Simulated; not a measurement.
# Mo8, PBE: a self-consistent calculation at fixed positions

Program: an electronic-structure code (development build), plane waves with its own PAW datasets. The cell is a known structure type with other elements put in, at an estimated volume. It was generated, and needn't be a real material.

## Input

Lengths are in Å, energies in eV and positions fractional. Keys for the starting density, mixing and convergence are left out.

```yaml
crystal:
  lattice:
    - [4.32796517, 0.0, 0.0]
    - [0.0, 7.32535221, 0.0]
    - [0.0, 0.0, -4.32221492]
  atoms:
    - { symbol: Mo, position: [0.0, 0.1525, 0.9215], spin: 2, spin_axis: [0.15326, 0.94931, 0.27445] }
    - { symbol: Mo, position: [0.5, 0.6525, 0.9215], spin: 2, spin_axis: [-0.55748, 0.03533, -0.82944] }
    - { symbol: Mo, position: [0.0, 0.3475, 0.4215], spin: 2, spin_axis: [-0.48722, -0.27102, -0.83016] }
    - { symbol: Mo, position: [0.5, 0.8475, 0.4215], spin: 2, spin_axis: [-0.41981, 0.88981, 0.1789] }
    - { symbol: Mo, position: [0.0, 0.8475, 0.0785], spin: 2, spin_axis: [0.21823, -0.27018, 0.93775] }
    - { symbol: Mo, position: [0.5, 0.3475, 0.0785], spin: 2, spin_axis: [-0.11168, 0.98265, 0.14806] }
    - { symbol: Mo, position: [0.0, 0.6525, 0.5785], spin: 2, spin_axis: [-0.62498, -0.13075, 0.76961] }
    - { symbol: Mo, position: [0.5, 0.1525, 0.5785], spin: 2, spin_axis: [0.17032, -0.75359, 0.6349] }
kpoints:
  mp_grid: { grid: [4, 3, 4], shift: [0.5, 0.5, 0.5] }
magnetization:
  noncollinear: true
  spin_orbit: false
scf:
  occupations: { method: fermi_dirac }
hamiltonian:
  pseudopotentials: { kind: paw }
  xc: pbe
basis:
  ecutwfc: 420
```

## Result

- Free energy: -39638.5988 eV per cell, -4954.8248 eV per atom (its zero depends on the PAW datasets)
- Energy extrapolated to zero smearing: -39638.4739 eV per cell
- Valence electrons: 112
- k-points at the start of the run: 24
- Spin: spinor wavefunctions, with every site's spin moment under 0.01 μB

Electrons near each atom are the smooth valence density's integral over a sphere (radii in Å: Mo 1.40). The spheres may overlap, only waves up to 11 Å⁻¹ are summed, and the values aren't ionic charges.

| Atom | Electrons |
|---|---|
| Mo 1 | 13.16 |
| Mo 2 | 13.16 |
| Mo 3 | 13.16 |
| Mo 4 | 13.16 |
| Mo 5 | 13.16 |
| Mo 6 | 13.16 |
| Mo 7 | 13.16 |
| Mo 8 | 13.16 |

Long-wave Fourier components of the smooth valence density, as its integral over the cell times exp(-iG·r), in electrons:

| h k l | d, Å | Re | Im |
|---|---|---|---|
| 0 2 0 | 3.663 | -25.3 | 0.00 |
| 1 1 1 | 2.822 | 29.3 | 0.00 |
| 1 1 -1 | 2.822 | 29.3 | 0.00 |
| 1 -1 1 | 2.822 | 29.3 | 0.00 |
| 1 -1 -1 | 2.822 | 29.3 | 0.00 |
| 0 2 1 | 2.794 | 25.6 | 0.00 |
| 0 2 -1 | 2.794 | -25.6 | 0.00 |
| 2 0 0 | 2.164 | 40.1 | 0.00 |
| 0 0 2 | 2.161 | 22.3 | 0.00 |
| 1 3 1 | 1.908 | -26.9 | 0.00 |
| 1 3 -1 | 1.908 | -26.9 | 0.00 |
| 1 -3 1 | 1.908 | -26.9 | 0.00 |
| 1 -3 -1 | 1.908 | -26.9 | 0.00 |
| 1 1 2 | 1.869 | 20.8 | 0.00 |

This state isn't known to be the ground state.
